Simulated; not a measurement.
# Er2Ni2Sb2, r2SCAN: a self-consistent calculation at fixed positions

Program: an electronic-structure code (development build), plane waves with its own PAW datasets. The cell is strained, with displaced atoms. It was generated, and needn't be a real material.

## Input

Lengths are in Å, energies in eV and positions fractional. Keys for the starting density, mixing and convergence are left out.

```yaml
crystal:
  lattice:
    - [-3.077724, 6.319113, 3.2239]
    - [3.090205, 0.130225, 2.975931]
    - [3.181355, 3.191835, 0.039074]
  atoms:
    - { symbol: Er, position: [0.280781, 0.714431, 0.562937] }
    - { symbol: Er, position: [0.760024, 0.193019, 0.512883] }
    - { symbol: Ni, position: [0.12146, 0.421133, 0.270253] }
    - { symbol: Ni, position: [0.635846, 0.852765, 0.254694] }
    - { symbol: Sb, position: [0.020334, 0.003063, 0.013284] }
    - { symbol: Sb, position: [0.496866, 0.504233, 0.968555] }
kpoints:
  mp_grid: { grid: [3, 5, 5], shift: [0.0, 0.5, 0.5] }
magnetization:
  spin_polarized: false
scf:
  occupations: { method: methfessel_paxton, width: 0.2955 }
hamiltonian:
  pseudopotentials: { kind: paw }
  xc: r2scan
basis:
  ecutwfc: 500
```

## Result

- Free energy: -48885.3195 eV per cell, -8147.5532 eV per atom (its zero depends on the PAW datasets)
- Energy extrapolated to zero smearing: -48885.2266 eV per cell
- Valence electrons: 110
- k-points at the start of the run: 38
- Spin: not polarised

Electrons near each atom are the smooth valence density's integral over a sphere (radii in Å: Er 1.40, Ni 1.38, Sb 1.40). The spheres may overlap, only waves up to 11 Å⁻¹ are summed, and the values aren't ionic charges.

| Atom | Electrons |
|---|---|
| Er 1 | 20.27 |
| Er 2 | 20.18 |
| Ni 3 | 17.98 |
| Ni 4 | 17.90 |
| Sb 5 | 13.36 |
| Sb 6 | 13.44 |

Long-wave Fourier components of the smooth valence density, as its integral over the cell times exp(-iG·r), in electrons:

| h k l | d, Å | Re | Im |
|---|---|---|---|
| 1 0 0 | 7.270 | -1.60 | -0.58 |
| 0 1 1 | 3.784 | -0.95 | 1.33 |
| 1 0 1 | 3.756 | 6.77 | -7.02 |
| 1 1 1 | 3.640 | -5.80 | 30.5 |
| 2 0 0 | 3.635 | -12.2 | -23.6 |
| 0 0 1 | 3.579 | -13.1 | -20.7 |
| 0 1 0 | 3.574 | -2.07 | 5.52 |
| 1 -1 0 | 3.442 | -10.6 | 40.4 |
| 2 0 1 | 3.139 | 15.2 | -11.0 |
| 1 -1 -1 | 3.131 | 21.0 | -10.4 |
| 1 1 0 | 3.014 | 19.4 | 5.94 |
| 2 1 1 | 2.900 | 11.9 | -10.7 |
| 1 0 -1 | 2.850 | -4.33 | 2.49 |
| 2 -1 0 | 2.792 | -4.53 | 2.04 |

This state isn't known to be the ground state.
